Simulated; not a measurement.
# Au4Pb2P4, a composed functional: a self-consistent calculation at fixed positions

Program: an electronic-structure code (development build), plane waves with its own PAW datasets. The cell is strained, with displaced atoms. It was generated, and needn't be a real material.

## Input

Lengths are in Å, energies in eV and positions fractional. Keys for the starting density, mixing and convergence are left out.

```yaml
crystal:
  lattice:
    - [3.342861, 0.040766, -0.027552]
    - [1.599813, -5.692701, 0.029562]
    - [0.095505, 0.085509, -10.463946]
  atoms:
    - { symbol: Au, position: [0.206912, 0.565296, 0.746343] }
    - { symbol: Au, position: [0.770612, 0.442664, 0.24993] }
    - { symbol: Au, position: [0.940398, 0.995727, 0.996251] }
    - { symbol: Au, position: [0.971434, 0.040196, 0.502617] }
    - { symbol: Pb, position: [0.520391, 0.063911, 0.761428] }
    - { symbol: Pb, position: [0.519532, 0.92521, 0.254873] }
    - { symbol: P, position: [0.208387, 0.602905, 0.961436] }
    - { symbol: P, position: [0.775916, 0.395477, 0.474946] }
    - { symbol: P, position: [0.787015, 0.416621, 0.042268] }
    - { symbol: P, position: [0.199606, 0.577717, 0.54452] }
kpoints:
  mp_grid: { grid: [6, 3, 2], shift: [0.0, 0.5, 0.0] }
magnetization:
  spin_polarized: false
scf:
  occupations: { method: fermi_dirac }
  lower_state_search: "off"
hamiltonian:
  pseudopotentials: { kind: paw }
  xc: { exchange: r2scan, correlation: pbesol }
basis:
  ecutwfc: 500
```

## Result

- Free energy: -79626.7734 eV per cell, -7962.6773 eV per atom (its zero depends on the PAW datasets)
- Energy extrapolated to zero smearing: -79626.7236 eV per cell
- Valence electrons: 124
- k-points at the start of the run: 20
- Spin: not polarised

Electrons near each atom are the smooth valence density's integral over a sphere (radii in Å: Au 1.40, Pb 1.40, P 1.39). The spheres may overlap, only waves up to 11 Å⁻¹ are summed, and the values aren't ionic charges.

| Atom | Electrons |
|---|---|
| Au 1 | 18.29 |
| Au 2 | 18.16 |
| Au 3 | 18.03 |
| Au 4 | 18.13 |
| Pb 5 | 12.01 |
| Pb 6 | 11.99 |
| P 7 | 5.31 |
| P 8 | 5.78 |
| P 9 | 5.29 |
| P 10 | 5.49 |

Long-wave Fourier components of the smooth valence density, as its integral over the cell times exp(-iG·r), in electrons:

| h k l | d, Å | Re | Im |
|---|---|---|---|
| 0 0 1 | 10.462 | 0.07 | 1.14 |
| 0 1 0 | 5.711 | 10.2 | -2.35 |
| 0 0 2 | 5.231 | -9.54 | 0.80 |
| 0 1 -1 | 5.046 | 5.71 | 3.72 |
| 0 1 1 | 4.981 | -3.03 | 5.57 |
| 0 1 -2 | 3.888 | 29.0 | -7.96 |
| 0 1 2 | 3.828 | 29.1 | -1.28 |
| 0 0 3 | 3.487 | -0.41 | 2.31 |
| 1 0 0 | 3.229 | 14.9 | 9.21 |
| 1 1 0 | 3.186 | 16.5 | 5.59 |
| 1 0 1 | 3.103 | 24.2 | 4.73 |
| 1 0 -1 | 3.067 | -25.9 | 0.20 |
| 1 1 1 | 3.058 | -32.8 | 5.37 |
| 1 1 -1 | 3.038 | 30.2 | 5.44 |

This state isn't known to be the ground state.
